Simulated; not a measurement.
# Co2W2O8, PBE +U: a self-consistent calculation at fixed positions

Program: an electronic-structure code (development build), plane waves with its own PAW datasets. The cell is a known structure type with other elements put in, at an estimated volume. It was generated, and needn't be a real material.

## Input

Lengths are in Å, energies in eV and positions fractional. Keys for the starting density, mixing and convergence are left out.

```yaml
crystal:
  lattice:
    - [4.57196204, 0.0, 0.0]
    - [0.0, 5.53446072, 0.0]
    - [-0.07803015, 0.0, 4.80708545]
  atoms:
    - { symbol: Co, position: [0.5, 0.675, 0.25] }
    - { symbol: Co, position: [0.5, 0.325, 0.75] }
    - { symbol: W, position: [0.0, 0.1818, 0.25] }
    - { symbol: W, position: [0.0, 0.8182, 0.75] }
    - { symbol: O, position: [0.22, 0.106, 0.935] }
    - { symbol: O, position: [0.78, 0.106, 0.565] }
    - { symbol: O, position: [0.78, 0.894, 0.065] }
    - { symbol: O, position: [0.22, 0.894, 0.435] }
    - { symbol: O, position: [0.255, 0.377, 0.401] }
    - { symbol: O, position: [0.745, 0.377, 0.099] }
    - { symbol: O, position: [0.745, 0.623, 0.599] }
    - { symbol: O, position: [0.255, 0.623, 0.901] }
kpoints:
  mp_grid: { grid: [4, 3, 4], shift: [0.5, 0.5, 0.5] }
magnetization:
  spin_polarized: true
scf:
  occupations: { method: fermi_dirac, width: 0.075 }
hamiltonian:
  pseudopotentials: { kind: paw }
  xc: pbe
  hubbard: { projectors: atomic, sites: [{ species: Co, l: d, u_eff: 6.04 }] }
basis:
  ecutwfc: 420
```

## Result

- Free energy: -35557.7979 eV per cell, -2963.1498 eV per atom (its zero depends on the PAW datasets)
- Energy extrapolated to zero smearing: -35557.7979 eV per cell
- Valence electrons: 110
- k-points at the start of the run: 24 (the crystal's symmetry wasn't imposed)
- Spin: collinear
- Total spin moment of the cell: about 0.0 μB

Electrons near each atom are the smooth valence density's integral over a sphere (radii in Å: Co 1.39, W 1.40, O 0.95). The spheres may overlap, only waves up to 11 Å⁻¹ are summed, and the values aren't ionic charges. The spin moments are the program's own, from other spheres that don't overlap.

| Atom | Electrons | Spin moment, μB |
|---|---|---|
| Co 1 | 16.68 | -2.55 |
| Co 2 | 16.68 | 2.55 |
| W 3 | 14.17 | 0.01 |
| W 4 | 14.17 | -0.01 |
| O 5 | 5.87 | 0.01 |
| O 6 | 5.87 | 0.01 |
| O 7 | 5.87 | -0.01 |
| O 8 | 5.87 | -0.01 |
| O 9 | 5.89 | 0.01 |
| O 10 | 5.89 | 0.00 |
| O 11 | 5.89 | 0.00 |
| O 12 | 5.89 | -0.01 |

Long-wave Fourier components of the smooth valence density, as its integral over the cell times exp(-iG·r), in electrons:

| h k l | d, Å | Re | Im |
|---|---|---|---|
| 0 1 0 | 5.535 | -2.97 | 0.00 |
| 1 0 0 | 4.571 | -5.59 | 0.00 |
| 0 1 1 | 3.629 | 5.26 | -0.02 |
| 0 1 -1 | 3.629 | -5.26 | -0.02 |
| 1 1 0 | 3.525 | 22.2 | 0.02 |
| 1 -1 0 | 3.525 | 22.2 | 0.02 |
| 1 1 -1 | 2.860 | 33.0 | 0.01 |
| 1 -1 -1 | 2.860 | -33.0 | -0.01 |
| 1 1 1 | 2.826 | -32.4 | 0.04 |
| 1 -1 1 | 2.826 | 32.4 | -0.04 |
| 0 2 0 | 2.767 | -18.2 | 0.00 |
| 0 0 2 | 2.404 | -17.5 | 0.00 |
| 0 2 1 | 2.398 | -11.3 | -0.03 |
| 0 2 -1 | 2.398 | 11.3 | -0.03 |

This state isn't known to be the ground state.
